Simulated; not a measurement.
# O3LaV, PBE +U: a self-consistent calculation at fixed positions

Program: an electronic-structure code (development build), plane waves with its own PAW datasets. The cell is strained, with displaced atoms. It was generated, and needn't be a real material.

## Input

Lengths are in Å, energies in eV and positions fractional. Keys for the starting density, mixing and convergence are left out.

```yaml
crystal:
  lattice:
    - [3.937278, 0.04488, -0.175727]
    - [0.04488, 3.936176, -0.040191]
    - [-0.175727, -0.040191, 4.019789]
  atoms:
    - { symbol: O, position: [0.549482, 0.425235, 0.947219] }
    - { symbol: O, position: [0.03196, 0.517615, 0.481772] }
    - { symbol: O, position: [0.471631, 0.966902, 0.511842] }
    - { symbol: La, position: [0.068865, 0.009842, 0.012345] }
    - { symbol: V, position: [0.478378, 0.545945, 0.516967] }
kpoints:
  mp_grid: { grid: [5, 5, 5], shift: [0.0, 0.0, 0.0] }
magnetization:
  spin_polarized: true
scf:
  occupations: { method: tetrahedron }
hamiltonian:
  pseudopotentials: { kind: paw }
  xc: pbe
  hubbard:
    projectors: all-electron-ortho-atomic
    sites: [{ species: V, l: d, u_eff: 1.76 }]
basis:
  ecutwfc: 420
```

## Result

- Free energy: -10868.2025 eV per cell, -2173.6405 eV per atom (its zero depends on the PAW datasets)
- Valence electrons: 42
- k-points at the start of the run: 63
- Spin: collinear
- Total spin moment of the cell: about 2.0 μB

Electrons near each atom are the smooth valence density's integral over a sphere (radii in Å: O 0.95, La 1.40, V 1.40). The spheres may overlap, only waves up to 11 Å⁻¹ are summed, and the values aren't ionic charges. The spin moments are the program's own, from other spheres that don't overlap.

| Atom | Electrons | Spin moment, μB |
|---|---|---|
| O 1 | 5.73 | 0.00 |
| O 2 | 5.77 | 0.02 |
| O 3 | 5.86 | 0.00 |
| La 4 | 8.18 | 0.11 |
| V 5 | 14.18 | 1.11 |

Eigenvalues of the Hubbard occupation matrices (spin up; spin down):

- V 5 3d: 0.23 0.29 0.30 0.85 0.92; 0.11 0.13 0.15 0.23 0.27

Long-wave Fourier components of the smooth valence density, as the integral over the cell of the density times exp(-iG·r), in electrons:

| h k l | d, Å | Re | Im |
|---|---|---|---|
| 0 0 1 | 4.007 | -9.23 | 2.06 |
| 0 1 0 | 3.935 | -8.25 | 1.71 |
| 1 0 0 | 3.925 | -9.26 | -4.16 |
| 1 0 -1 | 2.936 | 8.13 | 5.84 |
| 0 1 -1 | 2.834 | 7.27 | -4.24 |
| 1 1 0 | 2.809 | 7.14 | -2.56 |
| 0 1 1 | 2.782 | 7.78 | -7.22 |
| 1 -1 0 | 2.749 | 4.83 | -0.52 |
| 1 0 1 | 2.689 | 6.27 | -0.67 |
| 1 1 -1 | 2.388 | 5.89 | -1.24 |
| 1 -1 -1 | 2.320 | 5.30 | -8.02 |
| 1 1 1 | 2.222 | 5.32 | 2.62 |
| 1 -1 1 | 2.218 | 5.78 | -4.75 |
| 0 0 2 | 2.004 | 15.4 | 0.71 |

This state isn't known to be the ground state.
